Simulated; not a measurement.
# CaMg2Sb2, a composed functional: a self-consistent calculation at fixed positions

Program: an electronic-structure code (development build), plane waves with its own PAW datasets. The cell matches entry 7221200 of the Crystallography Open Database, at 0.998 times its volume per atom.

## Input

Lengths are in Å, energies in eV and positions fractional. Keys for the starting density, mixing and convergence are left out.

```yaml
crystal:
  lattice:
    - [4.656455, 0.0, 0.0]
    - [-2.328228, 4.03261, 0.0]
    - [0.0, 0.0, 7.574234]
  atoms:
    - { symbol: Ca, position: [0.0, 0.0, 0.0] }
    - { symbol: Mg, position: [0.3333, 0.6667, 0.6315] }
    - { symbol: Mg, position: [0.6667, 0.3333, 0.3685] }
    - { symbol: Sb, position: [0.3333, 0.6667, 0.246] }
    - { symbol: Sb, position: [0.6667, 0.3333, 0.754] }
kpoints:
  mp_grid: { grid: [3, 3, 1], shift: [0, 0, 0] }
magnetization:
  spin_polarized: false
scf:
  occupations: { method: cold, width: 0.0345 }
hamiltonian:
  pseudopotentials: { kind: paw }
  xc:
    exchange: pbe
    correlation: pbe
    exx: { coeff: 0.365, omega: 0.251 }
basis:
  ecutwfc: 420
```

## Result

The hybrid ran on the mesh above. Its free energy and density were then corrected to a 5×5×3 mesh, by adding the change that a PBE run showed between the two meshes.

- Free energy: -18652.2970 eV per cell, -3730.4594 eV per atom (its zero depends on the PAW datasets)
- Valence electrons: 60
- k-points at the start of the run: 4
- Spin: not polarised

Electrons near each atom are the smooth valence density's integral over a sphere (radii in Å: Ca 1.40, Mg 1.40, Sb 1.40). The spheres may overlap, only waves up to 11 Å⁻¹ are summed, and the values aren't ionic charges.

| Atom | Electrons |
|---|---|
| Ca 1 | 8.31 |
| Mg 2 | 8.87 |
| Mg 3 | 8.87 |
| Sb 4 | 13.29 |
| Sb 5 | 13.29 |

Long-wave Fourier components of the smooth valence density, as its integral over the cell times exp(-iG·r), in electrons:

| h k l | d, Å | Re | Im |
|---|---|---|---|
| 0 0 1 | 7.574 | -3.03 | 0.00 |
| 0 1 0 | 4.033 | -12.2 | 0.00 |
| 1 0 0 | 4.033 | -12.2 | 0.00 |
| 1 -1 0 | 4.033 | -12.2 | 0.00 |
| 0 0 2 | 3.787 | -15.9 | 0.00 |
| 0 1 1 | 3.559 | 19.2 | 0.00 |
| 0 1 -1 | 3.559 | 3.13 | 0.00 |
| 1 0 1 | 3.559 | 3.13 | 0.00 |
| 1 0 -1 | 3.559 | 19.2 | 0.00 |
| 1 -1 1 | 3.559 | 19.2 | 0.00 |
| 1 -1 -1 | 3.559 | 3.14 | 0.00 |
| 0 1 2 | 2.761 | 26.4 | 0.00 |
| 0 1 -2 | 2.761 | 1.52 | 0.00 |
| 1 0 2 | 2.761 | 1.52 | 0.00 |

This state isn't known to be the ground state.
